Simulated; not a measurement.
# BiNGe3, a composed functional: a self-consistent calculation at fixed positions

Program: an electronic-structure code (development build), plane waves with its own PAW datasets. The cell is a known structure type with other elements put in, at an estimated volume. It was generated, and needn't be a real material.

## Input

Lengths are in Å, energies in eV and positions fractional. Keys for the starting density, mixing and convergence are left out.

```yaml
crystal:
  lattice:
    - [4.54552, 0.0, 0.0]
    - [0.0, 4.54552, 0.0]
    - [0.0, 0.0, 4.54552]
  atoms:
    - { symbol: Bi, position: [0.5, 0.5, 0.5] }
    - { symbol: "N", position: [0.0, 0.0, 0.0] }
    - { symbol: Ge, position: [0.0, 0.5, 0.5] }
    - { symbol: Ge, position: [0.5, 0.0, 0.5] }
    - { symbol: Ge, position: [0.5, 0.5, 0.0] }
kpoints:
  mp_grid: { grid: [4, 4, 4], shift: [0.5, 0.5, 0.5] }
magnetization:
  spin_polarized: false
scf:
  occupations: { method: fermi_dirac, width: 0.035 }
  lower_state_search: "off"
hamiltonian:
  pseudopotentials: { kind: paw }
  xc: { exchange: r2scan, correlation: pbe }
basis:
  ecutwfc: 500
```

## Result

- Free energy: -25680.4906 eV per cell, -5136.0981 eV per atom (its zero depends on the PAW datasets)
- Energy extrapolated to zero smearing: -25680.4679 eV per cell
- Valence electrons: 62
- k-points at the start of the run: 4
- Spin: not polarised

Electrons near each atom are the smooth valence density's integral over a sphere (radii in Å: Bi 1.40, N 1.02, Ge 1.40). The spheres may overlap, only waves up to 11 Å⁻¹ are summed, and the values aren't ionic charges.

| Atom | Electrons |
|---|---|
| Bi 1 | 13.98 |
| N 2 | 4.22 |
| Ge 3 | 13.34 |
| Ge 4 | 13.34 |
| Ge 5 | 13.34 |

Long-wave Fourier components of the smooth valence density, as its integral over the cell times exp(-iG·r), in electrons:

| h k l | d, Å | Re | Im |
|---|---|---|---|
| 0 0 1 | 4.545 | -18.1 | 0.00 |
| 0 1 0 | 4.545 | -18.1 | 0.00 |
| 1 0 0 | 4.545 | -18.1 | 0.00 |
| 0 1 1 | 3.214 | 1.98 | 0.00 |
| 0 1 -1 | 3.214 | 1.98 | 0.00 |
| 1 0 1 | 3.214 | 1.98 | 0.00 |
| 1 0 -1 | 3.214 | 1.98 | 0.00 |
| 1 1 0 | 3.214 | 1.98 | 0.00 |
| 1 -1 0 | 3.214 | 1.98 | 0.00 |
| 1 1 1 | 2.624 | 22.7 | 0.00 |
| 1 1 -1 | 2.624 | 22.7 | 0.00 |
| 1 -1 1 | 2.624 | 22.7 | 0.00 |
| 1 -1 -1 | 2.624 | 22.7 | 0.00 |
| 0 0 2 | 2.273 | 32.0 | 0.00 |

This state isn't known to be the ground state.
